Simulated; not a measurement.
# Mo2, a composed functional: a self-consistent calculation at fixed positions

Program: an electronic-structure code (development build), plane waves with its own PAW datasets. The cell is disordered. It was generated, and needn't be a real material.

## Input

Lengths are in Å, energies in eV and positions fractional. Keys for the starting density, mixing and convergence are left out.

```yaml
crystal:
  lattice:
    - [2.917046, 0.087679, -0.15072]
    - [0.033514, 3.61226, -0.204542]
    - [0.552662, 0.019681, 3.030205]
  atoms:
    - { symbol: Mo, position: [0.315629, 0.28449, 0.987382] }
    - { symbol: Mo, position: [0.869228, 0.766921, 0.598591] }
kpoints:
  mp_grid: { grid: [6, 5, 6], shift: [0.5, 0.0, 0.0] }
magnetization:
  spin_polarized: false
scf:
  occupations: { method: gaussian, width: 0.2928 }
  lower_state_search: "off"
hamiltonian:
  pseudopotentials: { kind: paw }
  xc: { exchange: rpw86, correlation: vwn5 }
basis:
  ecutwfc: 420
```

## Result

- Free energy: -10086.7539 eV per cell, -5043.3769 eV per atom (its zero depends on the PAW datasets)
- Energy extrapolated to zero smearing: -10086.7101 eV per cell
- Valence electrons: 28
- k-points at the start of the run: 90
- Spin: not polarised

Electrons near each atom are the smooth valence density's integral over a sphere (radii in Å: Mo 1.40). The spheres may overlap, only waves up to 11 Å⁻¹ are summed, and the values aren't ionic charges.

| Atom | Electrons |
|---|---|
| Mo 1 | 12.96 |
| Mo 2 | 12.96 |

Long-wave Fourier components of the smooth valence density, as its integral over the cell times exp(-iG·r), in electrons:

| h k l | d, Å | Re | Im |
|---|---|---|---|
| 0 1 0 | 3.610 | -1.01 | 0.17 |
| 0 0 1 | 3.050 | 1.47 | 5.29 |
| 1 0 0 | 2.895 | 2.12 | -1.39 |
| 0 1 -1 | 2.394 | 1.17 | -10.7 |
| 1 1 0 | 2.314 | -8.17 | 7.50 |
| 0 1 1 | 2.271 | -4.34 | -9.41 |
| 1 0 1 | 2.252 | -6.98 | -6.12 |
| 1 -1 0 | 2.206 | 9.17 | -4.09 |
| 1 0 -1 | 1.975 | -2.56 | -7.97 |
| 1 -1 1 | 1.912 | 2.75 | 3.33 |
| 1 1 1 | 1.909 | -3.00 | -1.88 |
| 0 2 0 | 1.805 | -6.56 | 2.20 |
| 1 1 -1 | 1.784 | 0.73 | 1.43 |
| 1 -1 -1 | 1.685 | -0.11 | -0.75 |

This state isn't known to be the ground state.
